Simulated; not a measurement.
# Ti4Fe8, PBE: a self-consistent calculation at fixed positions

Program: an electronic-structure code (development build), plane waves with its own PAW datasets. The cell is strained, with displaced atoms. It was generated, and needn't be a real material.

## Input

Lengths are in Å, energies in eV and positions fractional. Keys for the starting density, mixing and convergence are left out.

```yaml
crystal:
  lattice:
    - [2.444393, 4.127806, -0.038916]
    - [-2.491722, 4.155131, -0.057313]
    - [0.029986, -0.090553, 7.774686]
  atoms:
    - { symbol: Ti, position: [0.308099, 0.351614, 0.054005] }
    - { symbol: Ti, position: [0.663568, 0.654586, 0.567918] }
    - { symbol: Ti, position: [0.335418, 0.363709, 0.43233] }
    - { symbol: Ti, position: [0.669536, 0.631968, 0.9179] }
    - { symbol: Fe, position: [0.890132, 0.757033, 0.224757] }
    - { symbol: Fe, position: [0.177831, 0.625427, 0.704129] }
    - { symbol: Fe, position: [0.315443, 0.8483, 0.247652] }
    - { symbol: Fe, position: [0.198042, 0.173003, 0.755922] }
    - { symbol: Fe, position: [0.765067, 0.367599, 0.26299] }
    - { symbol: Fe, position: [0.613591, 0.193498, 0.744158] }
    - { symbol: Fe, position: [0.980495, 0.998823, 0.026266] }
    - { symbol: Fe, position: [0.964269, 0.044148, 0.483546] }
kpoints:
  mp_grid: { grid: [4, 4, 3], shift: [0.0, 0.5, 0.5] }
magnetization:
  spin_polarized: false
scf:
  occupations: { method: fermi_dirac }
  lower_state_search: "off"
hamiltonian:
  pseudopotentials: { kind: paw }
  xc: pbe
basis:
  ecutwfc: 420
```

## Result

- Free energy: -45842.8666 eV per cell, -3820.2389 eV per atom (its zero depends on the PAW datasets)
- Energy extrapolated to zero smearing: -45842.5492 eV per cell
- Valence electrons: 176
- k-points at the start of the run: 24
- Spin: not polarised

Electrons near each atom are the smooth valence density's integral over a sphere (radii in Å: Ti 1.40, Fe 1.40). The spheres may overlap, only waves up to 11 Å⁻¹ are summed, and the values aren't ionic charges.

| Atom | Electrons |
|---|---|
| Ti 1 | 11.00 |
| Ti 2 | 11.00 |
| Ti 3 | 11.11 |
| Ti 4 | 10.87 |
| Fe 5 | 16.34 |
| Fe 6 | 16.26 |
| Fe 7 | 16.19 |
| Fe 8 | 16.31 |
| Fe 9 | 16.27 |
| Fe 10 | 16.38 |
| Fe 11 | 16.11 |
| Fe 12 | 16.05 |

Long-wave Fourier components of the smooth valence density, as its integral over the cell times exp(-iG·r), in electrons:

| h k l | d, Å | Re | Im |
|---|---|---|---|
| 0 0 1 | 7.773 | -3.15 | -2.67 |
| 0 1 0 | 4.261 | 4.20 | -4.07 |
| 1 0 0 | 4.219 | 15.6 | -2.35 |
| 1 1 0 | 4.140 | 19.8 | 5.23 |
| 0 0 2 | 3.886 | -27.2 | -8.96 |
| 0 1 -1 | 3.765 | -13.4 | 4.29 |
| 1 0 -1 | 3.717 | -9.98 | 10.7 |
| 0 1 1 | 3.708 | 20.5 | 0.57 |
| 1 0 1 | 3.700 | 13.9 | -10.1 |
| 1 1 -1 | 3.690 | 6.70 | 11.1 |
| 1 1 1 | 3.620 | -16.1 | -11.6 |
| 0 1 -2 | 2.898 | -2.66 | -1.78 |
| 1 1 -2 | 2.867 | -3.30 | 0.22 |
| 1 0 -2 | 2.866 | 13.2 | 12.8 |

This state isn't known to be the ground state.
